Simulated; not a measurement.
# I2Sb2Se4Mn2, r2SCAN: a self-consistent calculation at fixed positions

Program: an electronic-structure code (development build), plane waves with its own PAW datasets. The cell is strained, with displaced atoms. It was generated, and needn't be a real material.

## Input

Lengths are in Å, energies in eV and positions fractional. Keys for the starting density, mixing and convergence are left out.

```yaml
crystal:
  lattice:
    - [-0.053777, 3.959548, -0.073454]
    - [6.719789, -2.06851, 0.005641]
    - [0.272251, 0.180884, -10.025571]
  atoms:
    - { symbol: I, position: [0.392107, 0.735087, 0.919734] }
    - { symbol: I, position: [0.637451, 0.28138, 0.080949] }
    - { symbol: Sb, position: [0.288646, 0.582417, 0.313358] }
    - { symbol: Sb, position: [0.702067, 0.410672, 0.685555] }
    - { symbol: Se, position: [0.071649, 0.148045, 0.732002] }
    - { symbol: Se, position: [0.931957, 0.839528, 0.265796] }
    - { symbol: Se, position: [0.377778, 0.724073, 0.555185] }
    - { symbol: Se, position: [0.63789, 0.280789, 0.448265] }
    - { symbol: Mn, position: [9.0e-05, 0.99189, 0.50067] }
    - { symbol: Mn, position: [0.007973, 0.000682, 0.005658] }
kpoints:
  mp_grid: { grid: [5, 3, 2], shift: [0.5, 0.0, 0.5] }
magnetization:
  spin_polarized: false
scf:
  occupations: { method: cold, width: 0.0229 }
  lower_state_search: "off"
hamiltonian:
  pseudopotentials: { kind: paw }
  xc: r2scan
basis:
  ecutwfc: 500
```

## Result

- Free energy: -57773.6418 eV per cell, -5777.3642 eV per atom (its zero depends on the PAW datasets)
- Energy extrapolated to zero smearing: -57773.6416 eV per cell
- Valence electrons: 158
- k-points at the start of the run: 15
- Spin: not polarised

Electrons near each atom are the smooth valence density's integral over a sphere (radii in Å: I 1.40, Sb 1.40, Se 1.40, Mn 1.40). The spheres may overlap, only waves up to 11 Å⁻¹ are summed, and the values aren't ionic charges.

| Atom | Electrons |
|---|---|
| I 1 | 15.10 |
| I 2 | 15.09 |
| Sb 3 | 12.98 |
| Sb 4 | 13.00 |
| Se 5 | 15.03 |
| Se 6 | 15.05 |
| Se 7 | 15.01 |
| Se 8 | 15.03 |
| Mn 9 | 14.09 |
| Mn 10 | 13.98 |

Long-wave Fourier components of the smooth valence density, as its integral over the cell times exp(-iG·r), in electrons:

| h k l | d, Å | Re | Im |
|---|---|---|---|
| 0 0 1 | 10.019 | -15.1 | -0.25 |
| 0 1 0 | 6.688 | 12.0 | 1.10 |
| 0 1 1 | 5.648 | 19.6 | 1.39 |
| 0 1 -1 | 5.481 | -4.15 | -1.73 |
| 0 0 2 | 5.010 | 18.5 | -2.04 |
| 0 1 2 | 4.074 | -0.44 | -0.39 |
| 0 1 -2 | 3.948 | 34.5 | 0.58 |
| 1 -1 0 | 3.823 | 10.4 | -1.19 |
| 1 0 0 | 3.765 | 6.16 | 1.43 |
| 1 -1 1 | 3.604 | -8.33 | 1.12 |
| 1 0 1 | 3.578 | 6.73 | -2.10 |
| 1 -1 -1 | 3.541 | 11.2 | -0.55 |
| 1 0 -1 | 3.474 | -5.07 | 2.12 |
| 0 2 0 | 3.344 | -20.2 | 3.65 |

This state isn't known to be the ground state.
